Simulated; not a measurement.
# H2S, a composed functional: a self-consistent calculation at fixed positions

Program: an electronic-structure code (development build), plane waves with its own PAW datasets. The cell is strained, with displaced atoms. It was generated, and needn't be a real material.

## Input

Lengths are in Å, energies in eV and positions fractional. Keys for the starting density, mixing and convergence are left out.

```yaml
crystal:
  lattice:
    - [0.014102, 2.981295, 2.963462]
    - [2.942244, 0.009071, 2.968493]
    - [2.991818, 3.0359, -0.040503]
  atoms:
    - { symbol: H, position: [0.293496, 0.239234, 0.275748] }
    - { symbol: H, position: [0.810503, 0.751931, 0.727215] }
    - { symbol: S, position: [0.951584, 0.074323, 0.997261] }
kpoints:
  mp_grid: { grid: [5, 5, 5], shift: [0.0, 0.0, 0.0] }
magnetization:
  spin_polarized: false
scf:
  occupations: { method: fermi_dirac }
  lower_state_search: "off"
hamiltonian:
  pseudopotentials: { kind: paw }
  xc:
    exchange: { pbe: { weight: 1.0, kappa: 1.028, mu: 0.1197 } }
    correlation: lyp
basis:
  ecutwfc: 420
```

## Result

- Free energy: -909.7028 eV per cell, -303.2343 eV per atom (its zero depends on the PAW datasets)
- Energy extrapolated to zero smearing: -909.6934 eV per cell
- Valence electrons: 8
- k-points at the start of the run: 63
- Spin: not polarised

Electrons near each atom are the smooth valence density's integral over a sphere (radii in Å: H 0.66, S 1.32). The spheres may overlap, only waves up to 11 Å⁻¹ are summed, and the values aren't ionic charges.

| Atom | Electrons |
|---|---|
| H 1 | 0.38 |
| H 2 | 0.38 |
| S 3 | 4.78 |

Long-wave Fourier components of the smooth valence density, as the integral over the cell of the density times exp(-iG·r), in electrons:

| h k l | d, Å | Re | Im |
|---|---|---|---|
| 0 0 1 | 3.500 | 2.96 | 0.06 |
| 1 1 1 | 3.438 | 3.09 | -0.46 |
| 0 1 0 | 3.424 | 2.76 | -1.39 |
| 1 0 0 | 3.416 | 2.96 | 0.93 |
| 1 0 1 | 3.003 | 1.39 | 1.20 |
| 1 1 0 | 2.986 | 1.49 | -0.09 |
| 0 1 1 | 2.959 | 1.16 | -1.13 |
| 0 1 -1 | 2.134 | 1.51 | -0.39 |
| 1 1 2 | 2.131 | 1.52 | -0.33 |
| 1 0 -1 | 2.114 | 1.52 | 0.02 |
| 2 1 1 | 2.102 | 1.42 | -0.28 |
| 1 2 1 | 2.090 | 1.35 | -0.66 |
| 1 -1 0 | 2.086 | 1.24 | 0.37 |
| 1 0 2 | 1.828 | 0.52 | 0.14 |

This state isn't known to be the ground state.
